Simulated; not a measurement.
# PbBr2F2, r2SCAN: a self-consistent calculation at fixed positions

Program: an electronic-structure code (development build), plane waves with its own PAW datasets. The cell is a crystal's, with a point defect. It was generated, and needn't be a real material.

## Input

Lengths are in Å, energies in eV and positions fractional. Keys for the starting density, mixing and convergence are left out.

```yaml
crystal:
  lattice:
    - [4.213987, -0.02317, 0.000552]
    - [-0.02317, 4.225336, 0.003122]
    - [0.001003, 0.005669, 7.517532]
  atoms:
    - { symbol: Pb, position: [0.536905, 0.996386, 0.808651] }
    - { symbol: Br, position: [0.012114, 0.509144, 0.626471] }
    - { symbol: Br, position: [0.503943, 0.98512, 0.362526] }
    - { symbol: F, position: [0.51004, 0.520721, 0.978268] }
    - { symbol: F, position: [0.021883, 0.023309, 0.02821] }
kpoints:
  mp_grid: { grid: [4, 4, 3], shift: [0.5, 0.5, 0.5] }
magnetization:
  spin_polarized: false
scf:
  occupations: { method: fermi_dirac, width: 0.0836 }
  lower_state_search: "off"
hamiltonian:
  pseudopotentials: { kind: paw }
  xc: r2scan
basis:
  ecutwfc: 500
```

## Result

- Free energy: -19124.3362 eV per cell, -3824.8672 eV per atom (its zero depends on the PAW datasets)
- Energy extrapolated to zero smearing: -19124.2218 eV per cell
- Valence electrons: 42
- k-points at the start of the run: 24
- Spin: not polarised

Electrons near each atom are the smooth valence density's integral over a sphere (radii in Å: Pb 1.40, Br 1.40, F 0.96). The spheres may overlap, only waves up to 11 Å⁻¹ are summed, and the values aren't ionic charges.

| Atom | Electrons |
|---|---|
| Pb 1 | 11.63 |
| Br 2 | 5.91 |
| Br 3 | 5.70 |
| F 4 | 6.61 |
| F 5 | 6.55 |

Long-wave Fourier components of the smooth valence density, as its integral over the cell times exp(-iG·r), in electrons:

| h k l | d, Å | Re | Im |
|---|---|---|---|
| 0 0 1 | 7.518 | 9.78 | 10.7 |
| 0 1 0 | 4.225 | 9.42 | 0.78 |
| 1 0 0 | 4.214 | -9.30 | 1.52 |
| 0 0 2 | 3.759 | 4.24 | 5.31 |
| 0 1 1 | 3.686 | 2.88 | 0.43 |
| 0 1 -1 | 3.681 | 3.53 | -1.20 |
| 1 0 1 | 3.676 | -5.07 | -3.93 |
| 1 0 -1 | 3.675 | -1.44 | 4.74 |
| 1 -1 0 | 3.000 | -1.77 | 2.65 |
| 1 1 0 | 2.967 | -2.03 | -0.86 |
| 0 1 2 | 2.810 | -6.25 | 6.03 |
| 0 1 -2 | 2.806 | -4.99 | -6.45 |
| 1 0 2 | 2.805 | 3.54 | -14.1 |
| 1 0 -2 | 2.805 | 6.81 | 11.0 |

This state isn't known to be the ground state.
